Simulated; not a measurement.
# Gd2Ge2Ti2, PBE: a self-consistent calculation at fixed positions

Program: an electronic-structure code (development build), plane waves with its own PAW datasets. The cell is strained, with displaced atoms. It was generated, and needn't be a real material.

## Input

Lengths are in Å, energies in eV and positions fractional. Keys for the starting density, mixing and convergence are left out.

```yaml
crystal:
  lattice:
    - [-0.007757, 4.092101, 0.003631]
    - [4.100858, -0.007757, -0.018942]
    - [2.082503, 2.035281, -7.801905]
  atoms:
    - { symbol: Gd, position: [0.335424, 0.309171, 0.335217], spin: 7.0 }
    - { symbol: Gd, position: [0.716305, 0.689056, 0.648554], spin: 7.0 }
    - { symbol: Ge, position: [0.159467, 0.179225, 0.725177] }
    - { symbol: Ge, position: [0.828526, 0.881768, 0.253824] }
    - { symbol: Ti, position: [0.514868, 0.986916, 0.000639], spin: 1.0 }
    - { symbol: Ti, position: [0.990698, 0.512097, 0.023822], spin: 1.0 }
kpoints:
  mp_grid: { grid: [5, 5, 3], shift: [0.5, 0.5, 0.0] }
magnetization:
  spin_polarized: true
scf:
  occupations: { method: methfessel_paxton, width: 0.1755 }
hamiltonian:
  pseudopotentials: { kind: paw }
  xc: pbe
basis:
  ecutwfc: 420
```

## Result

- Free energy: -32257.0895 eV per cell, -5376.1816 eV per atom (its zero depends on the PAW datasets)
- Energy extrapolated to zero smearing: -32257.0888 eV per cell
- Valence electrons: 88
- k-points at the start of the run: 38
- Spin: collinear
- Total spin moment of the cell: about 17.5 μB

Electrons near each atom are the smooth valence density's integral over a sphere (radii in Å: Gd 1.40, Ge 1.40, Ti 1.40). The spheres may overlap, only waves up to 11 Å⁻¹ are summed, and the values aren't ionic charges. The spin moments are the program's own, from other spheres that don't overlap.

| Atom | Electrons | Spin moment, μB |
|---|---|---|
| Gd 1 | 15.81 | 7.11 |
| Gd 2 | 15.75 | 7.11 |
| Ge 3 | 13.05 | -0.06 |
| Ge 4 | 13.22 | -0.05 |
| Ti 5 | 10.78 | 0.85 |
| Ti 6 | 10.82 | 0.86 |

Long-wave Fourier components of the smooth valence density, as its integral over the cell times exp(-iG·r), in electrons:

| h k l | d, Å | Re | Im |
|---|---|---|---|
| 0 0 1 | 7.794 | 1.52 | -2.76 |
| 0 1 1 | 3.975 | 2.18 | -0.23 |
| 1 0 0 | 3.960 | 2.05 | 3.29 |
| 0 1 0 | 3.957 | 3.56 | -1.20 |
| 1 0 1 | 3.956 | 3.53 | 3.61 |
| 0 0 2 | 3.897 | -14.4 | -6.57 |
| 0 1 2 | 3.233 | 7.68 | 6.71 |
| 1 0 -1 | 3.217 | 2.53 | -1.77 |
| 1 0 2 | 3.212 | 8.70 | -4.61 |
| 0 1 -1 | 3.205 | 4.70 | 3.55 |
| 1 -1 0 | 2.902 | 24.4 | 1.26 |
| 1 1 1 | 2.891 | 23.5 | -2.34 |
| 1 -1 -1 | 2.727 | -26.8 | 0.97 |
| 1 1 2 | 2.715 | -15.5 | 2.46 |

This state isn't known to be the ground state.
